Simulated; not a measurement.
# NZnSr, a composed functional: a self-consistent calculation at fixed positions

Program: an electronic-structure code (development build), plane waves with its own PAW datasets. The cell is a known structure type with other elements put in, then strained and with its atoms displaced. It was generated, and needn't be a real material.

## Input

Lengths are in Å, energies in eV and positions fractional. Keys for the starting density, mixing and convergence are left out.

```yaml
crystal:
  lattice:
    - [-0.019934, 2.821127, 2.773563]
    - [2.798251, -0.032086, 2.785715]
    - [2.787881, 2.822909, -0.021716]
  atoms:
    - { symbol: "N", position: [0.995255, 0.945157, 0.02168] }
    - { symbol: Zn, position: [0.758243, 0.747537, 0.763652] }
    - { symbol: Sr, position: [0.25237, 0.216727, 0.258935] }
kpoints:
  mp_grid: { grid: [6, 6, 6], shift: [0.5, 0.5, 0.0] }
magnetization:
  spin_polarized: false
scf:
  occupations: { method: fermi_dirac, width: 0.1181 }
  lower_state_search: "off"
hamiltonian:
  pseudopotentials: { kind: paw }
  xc: { exchange: slater, correlation: pbe }
basis:
  ecutwfc: 420
```

## Result

- Free energy: -6981.5371 eV per cell, -2327.1790 eV per atom (its zero depends on the PAW datasets)
- Energy extrapolated to zero smearing: -6981.4890 eV per cell
- Valence electrons: 27
- k-points at the start of the run: 108
- Spin: not polarised

Electrons near each atom are the smooth valence density's integral over a sphere (radii in Å: N 1.02, Zn 1.40, Sr 1.40). The spheres may overlap, only waves up to 11 Å⁻¹ are summed, and the values aren't ionic charges.

| Atom | Electrons |
|---|---|
| N 1 | 4.61 |
| Zn 2 | 11.31 |
| Sr 3 | 8.47 |

Long-wave Fourier components of the smooth valence density, as its integral over the cell times exp(-iG·r), in electrons:

| h k l | d, Å | Re | Im |
|---|---|---|---|
| 0 1 0 | 3.266 | 4.33 | 4.95 |
| 0 0 1 | 3.250 | 4.02 | 3.11 |
| 1 0 0 | 3.247 | 3.97 | 3.72 |
| 1 1 1 | 3.217 | 1.71 | -2.78 |
| 1 0 1 | 2.838 | -9.18 | 1.08 |
| 0 1 1 | 2.803 | -9.16 | 0.57 |
| 1 1 0 | 2.790 | -9.26 | 0.63 |
| 1 -1 0 | 2.005 | 10.4 | -1.53 |
| 0 1 -1 | 2.002 | 10.3 | 2.14 |
| 1 1 2 | 1.984 | 10.3 | -0.93 |
| 1 0 -1 | 1.981 | 10.4 | 0.62 |
| 2 1 1 | 1.978 | 10.3 | -0.32 |
| 1 2 1 | 1.974 | 9.91 | 1.11 |
| 1 -1 1 | 1.717 | 1.66 | 3.51 |

This state isn't known to be the ground state.
